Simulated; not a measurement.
# Fe3Pd, HSE06: a self-consistent calculation at fixed positions

Program: an electronic-structure code (development build), plane waves with its own PAW datasets. The cell is strained, with displaced atoms. It was generated, and needn't be a real material.

## Input

Lengths are in Å, energies in eV and positions fractional. Keys for the starting density, mixing and convergence are left out.

```yaml
crystal:
  lattice:
    - [3.88444, 0.018195, -0.01481]
    - [0.018195, 3.929653, -0.006068]
    - [-0.01481, -0.006068, 3.913172]
  atoms:
    - { symbol: Fe, position: [0.950011, 0.470602, 0.600986], spin: 4.0 }
    - { symbol: Fe, position: [0.577292, 0.039251, 0.497833], spin: 4.0 }
    - { symbol: Fe, position: [0.423204, 0.487399, 0.93888], spin: 4.0 }
    - { symbol: Pd, position: [0.991715, 0.951229, 0.896922], spin: 1.0 }
kpoints:
  mp_grid: { grid: [3, 3, 3], shift: [0, 0, 0] }
magnetization:
  spin_polarized: true
scf:
  occupations: { method: fermi_dirac }
hamiltonian:
  pseudopotentials: { kind: paw }
  xc: hse06
basis:
  ecutwfc: 420
```

## Result

The hybrid ran on the mesh above. Its free energy and density were then corrected to a 5×5×5 mesh, by adding the change that a PBE run showed between the two meshes.

- Free energy: -20410.0013 eV per cell, -5102.5003 eV per atom (its zero depends on the PAW datasets)
- Valence electrons: 66
- k-points at the start of the run: 14
- Spin: collinear
- Total spin moment of the cell: about 9.7 μB

Electrons near each atom are the smooth valence density's integral over a sphere (radii in Å: Fe 1.40, Pd 1.40). The spheres may overlap, only waves up to 11 Å⁻¹ are summed, and the values aren't ionic charges. The spin moments are the program's own, from other spheres that don't overlap.

| Atom | Electrons | Spin moment, μB |
|---|---|---|
| Fe 1 | 16.04 | 3.14 |
| Fe 2 | 15.62 | 3.16 |
| Fe 3 | 15.55 | 3.15 |
| Pd 4 | 17.76 | 0.35 |

Long-wave Fourier components of the smooth valence density, as the integral over the cell of the density times exp(-iG·r), in electrons:

| h k l | d, Å | Re | Im |
|---|---|---|---|
| 0 1 0 | 3.929 | 0.10 | -2.42 |
| 0 0 1 | 3.913 | -0.34 | 20.8 |
| 1 0 0 | 3.884 | 3.26 | 4.76 |
| 0 1 -1 | 2.777 | -3.20 | 10.4 |
| 1 1 0 | 2.775 | 1.87 | 11.7 |
| 0 1 1 | 2.768 | -4.16 | 1.81 |
| 1 0 -1 | 2.767 | 1.44 | -21.1 |
| 1 -1 0 | 2.750 | -0.79 | 2.64 |
| 1 0 1 | 2.746 | 0.73 | -2.80 |
| 1 1 -1 | 2.272 | 28.5 | 1.27 |
| 1 1 1 | 2.256 | 26.1 | 7.49 |
| 1 -1 -1 | 2.253 | 30.5 | -2.50 |
| 1 -1 1 | 2.246 | 31.7 | 3.30 |
| 0 2 0 | 1.965 | 29.0 | 4.58 |

This state isn't known to be the ground state. The atoms' spin moments are those before the correction to the finer mesh.
